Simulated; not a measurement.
# SnLuAu, PBE: a self-consistent calculation at fixed positions

Program: an electronic-structure code (development build), plane waves with its own PAW datasets. The cell is strained, with displaced atoms. It was generated, and needn't be a real material.

## Input

Lengths are in Å, energies in eV and positions fractional. Keys for the starting density, mixing and convergence are left out.

```yaml
crystal:
  lattice:
    - [-0.011289, 3.343109, 3.385959]
    - [3.33854, 0.017654, 3.357016]
    - [3.356271, 3.331896, -7.7e-05]
  atoms:
    - { symbol: Sn, position: [0.97064, 0.008938, 0.015144] }
    - { symbol: Lu, position: [0.483505, 0.513473, 0.523451] }
    - { symbol: Au, position: [0.248536, 0.248059, 0.254162] }
kpoints:
  mp_grid: { grid: [5, 5, 5], shift: [0.5, 0.5, 0.5] }
magnetization:
  spin_polarized: false
scf:
  occupations: { method: fermi_dirac }
  lower_state_search: "off"
hamiltonian:
  pseudopotentials: { kind: paw }
  xc: pbe
basis:
  ecutwfc: 420
```

## Result

- Free energy: -33908.2588 eV per cell, -11302.7529 eV per atom (its zero depends on the PAW datasets)
- Energy extrapolated to zero smearing: -33908.2537 eV per cell
- Valence electrons: 58
- k-points at the start of the run: 63
- Spin: not polarised

Electrons near each atom are the smooth valence density's integral over a sphere (radii in Å: Sn 1.40, Lu 1.40, Au 1.40). The spheres may overlap, only waves up to 11 Å⁻¹ are summed, and the values aren't ionic charges.

| Atom | Electrons |
|---|---|
| Sn 1 | 12.28 |
| Lu 2 | 22.84 |
| Au 3 | 18.00 |

Long-wave Fourier components of the smooth valence density, as the integral over the cell of the density times exp(-iG·r), in electrons:

| h k l | d, Å | Re | Im |
|---|---|---|---|
| 1 0 0 | 3.889 | -9.52 | -14.3 |
| 1 1 1 | 3.872 | -9.38 | 16.9 |
| 0 0 1 | 3.872 | -9.78 | -12.2 |
| 0 1 0 | 3.845 | -9.34 | -12.9 |
| 1 1 0 | 3.371 | 14.3 | 1.21 |
| 0 1 1 | 3.353 | 13.7 | -5.37 |
| 1 0 1 | 3.329 | 14.2 | 0.21 |
| 1 0 -1 | 2.388 | 29.5 | 5.74 |
| 2 1 1 | 2.379 | 30.0 | 1.06 |
| 1 2 1 | 2.367 | 29.7 | -3.17 |
| 1 1 2 | 2.365 | 29.4 | -4.64 |
| 1 -1 0 | 2.360 | 29.4 | 4.20 |
| 0 1 -1 | 2.358 | 29.8 | 1.50 |
| 2 1 0 | 2.039 | -7.87 | 7.19 |

This state isn't known to be the ground state.
